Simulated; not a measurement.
# Au2Te6Sr2, r2SCAN: a self-consistent calculation at fixed positions

Program: an electronic-structure code (development build), plane waves with its own PAW datasets. The cell is a known structure type with other elements put in, at an estimated volume. It was generated, and needn't be a real material.

## Input

Lengths are in Å, energies in eV and positions fractional. Keys for the starting density, mixing and convergence are left out.

```yaml
crystal:
  lattice:
    - [6.615539, 0.0, 0.0]
    - [3.30777, -7.035452, 0.0]
    - [2.946175, 0.0, -7.230204]
  atoms:
    - { symbol: Au, position: [0.578, 0.844, 0.75] }
    - { symbol: Au, position: [0.422, 0.156, 0.25] }
    - { symbol: Te, position: [0.195, 0.61, 0.75] }
    - { symbol: Te, position: [0.805, 0.39, 0.25] }
    - { symbol: Te, position: [0.8047, 0.8226, 0.9443] }
    - { symbol: Te, position: [0.3727, 0.8226, 0.5557] }
    - { symbol: Te, position: [0.1953, 0.1774, 0.0557] }
    - { symbol: Te, position: [0.6273, 0.1774, 0.4443] }
    - { symbol: Sr, position: [0.1476, 0.7048, 0.25] }
    - { symbol: Sr, position: [0.8524, 0.2952, 0.75] }
kpoints:
  mp_grid: { grid: [3, 3, 3], shift: [0.0, 0.5, 0.5] }
magnetization:
  spin_polarized: false
scf:
  occupations: { method: fermi_dirac }
  lower_state_search: "off"
hamiltonian:
  pseudopotentials: { kind: paw }
  xc: r2scan
basis:
  ecutwfc: 500
```

## Result

- Free energy: -75405.3860 eV per cell, -7540.5386 eV per atom (its zero depends on the PAW datasets)
- Energy extrapolated to zero smearing: -75405.2921 eV per cell
- Valence electrons: 154
- k-points at the start of the run: 10
- Spin: not polarised

Electrons near each atom are the smooth valence density's integral over a sphere (radii in Å: Au 1.40, Te 1.40, Sr 1.40). The spheres may overlap, only waves up to 11 Å⁻¹ are summed, and the values aren't ionic charges.

| Atom | Electrons |
|---|---|
| Au 1 | 18.07 |
| Au 2 | 18.07 |
| Te 3 | 14.45 |
| Te 4 | 14.45 |
| Te 5 | 14.41 |
| Te 6 | 14.41 |
| Te 7 | 14.41 |
| Te 8 | 14.41 |
| Sr 9 | 7.88 |
| Sr 10 | 7.88 |

Long-wave Fourier components of the smooth valence density, as its integral over the cell times exp(-iG·r), in electrons:

| h k l | d, Å | Re | Im |
|---|---|---|---|
| 0 1 0 | 7.035 | 17.9 | 0.00 |
| 1 1 0 | 5.617 | -20.7 | 0.00 |
| 1 0 0 | 5.617 | -20.7 | 0.00 |
| 1 0 1 | 5.441 | 21.8 | 0.00 |
| 1 1 1 | 5.441 | -21.8 | 0.00 |
| 0 1 1 | 5.042 | -45.2 | 0.00 |
| 0 1 -1 | 5.042 | 45.2 | 0.00 |
| 1 0 -1 | 3.839 | 24.7 | 0.00 |
| 1 1 -1 | 3.839 | -24.7 | 0.00 |
| 1 2 0 | 3.724 | -31.0 | 0.00 |
| 1 -1 0 | 3.724 | -31.0 | 0.00 |
| 1 1 2 | 3.673 | -19.2 | 0.00 |
| 1 0 2 | 3.673 | -19.2 | 0.00 |
| 1 2 1 | 3.671 | 5.34 | 0.00 |

This state isn't known to be the ground state.
